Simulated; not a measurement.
# Sr2Cu2O4, r2SCAN +U: a self-consistent calculation at fixed positions

Program: an electronic-structure code (development build), plane waves with its own PAW datasets. The cell is strained, with displaced atoms. It was generated, and needn't be a real material.

## Input

Lengths are in Å, energies in eV and positions fractional. Keys for the starting density, mixing and convergence are left out.

```yaml
crystal:
  lattice:
    - [3.563148, -0.012071, 0.012575]
    - [1.809215, -8.254087, 0.021991]
    - [-0.01383, 0.007543, -3.967917]
  atoms:
    - { symbol: Sr, position: [0.300296, 0.300924, 0.745337] }
    - { symbol: Sr, position: [0.656561, 0.643691, 0.278021] }
    - { symbol: Cu, position: [0.118772, 0.868859, 0.741315] }
    - { symbol: Cu, position: [0.938313, 0.130148, 0.207934] }
    - { symbol: O, position: [0.972088, 0.10047, 0.800829] }
    - { symbol: O, position: [0.037818, 0.873862, 0.223374] }
    - { symbol: O, position: [0.23799, 0.652769, 0.782653] }
    - { symbol: O, position: [0.809451, 0.359027, 0.249712] }
kpoints:
  mp_grid: { grid: [5, 3, 5], shift: [0.0, 0.0, 0.5] }
magnetization:
  spin_polarized: true
scf:
  occupations: { method: fermi_dirac, width: 0.0506 }
hamiltonian:
  pseudopotentials: { kind: paw }
  xc: r2scan
  hubbard:
    projectors: all-electron-ortho-atomic
    sites: [{ species: Cu, l: d, u_eff: 1.65 }]
basis:
  ecutwfc: 500
```

## Result

- Free energy: -22649.2082 eV per cell, -2831.1510 eV per atom (its zero depends on the PAW datasets)
- Energy extrapolated to zero smearing: -22649.2037 eV per cell
- Valence electrons: 82
- k-points at the start of the run: 38
- Spin: collinear
- Total spin moment of the cell: about 0.8 μB

Electrons near each atom are the smooth valence density's integral over a sphere (radii in Å: Sr 1.40, Cu 1.40, O 0.95). The spheres may overlap, only waves up to 11 Å⁻¹ are summed, and the values aren't ionic charges. The spin moments are the program's own, from other spheres that don't overlap.

| Atom | Electrons | Spin moment, μB |
|---|---|---|
| Sr 1 | 8.14 | 0.00 |
| Sr 2 | 8.16 | 0.00 |
| Cu 3 | 19.30 | 0.02 |
| Cu 4 | 19.68 | 0.44 |
| O 5 | 5.87 | 0.11 |
| O 6 | 5.63 | 0.10 |
| O 7 | 5.69 | 0.01 |
| O 8 | 5.68 | 0.08 |

Long-wave Fourier components of the smooth valence density, as the integral over the cell of the density times exp(-iG·r), in electrons:

| h k l | d, Å | Re | Im |
|---|---|---|---|
| 0 1 0 | 8.248 | 18.3 | -0.32 |
| 0 2 0 | 4.124 | -10.2 | -1.95 |
| 0 0 1 | 3.968 | 5.63 | 0.26 |
| 0 1 -1 | 3.581 | 18.3 | -6.39 |
| 0 1 1 | 3.570 | -10.1 | -1.04 |
| 1 1 0 | 3.487 | 38.0 | -7.99 |
| 1 0 0 | 3.478 | 32.5 | -5.83 |
| 1 2 0 | 2.999 | 15.9 | 4.29 |
| 1 -1 0 | 2.981 | 11.6 | -0.91 |
| 0 2 -1 | 2.865 | 18.0 | -3.25 |
| 0 2 1 | 2.854 | -17.6 | -7.23 |
| 0 3 0 | 2.749 | -10.8 | 1.99 |
| 1 1 -1 | 2.630 | 20.0 | -1.49 |
| 1 0 -1 | 2.623 | -22.2 | 3.18 |

This state isn't known to be the ground state.
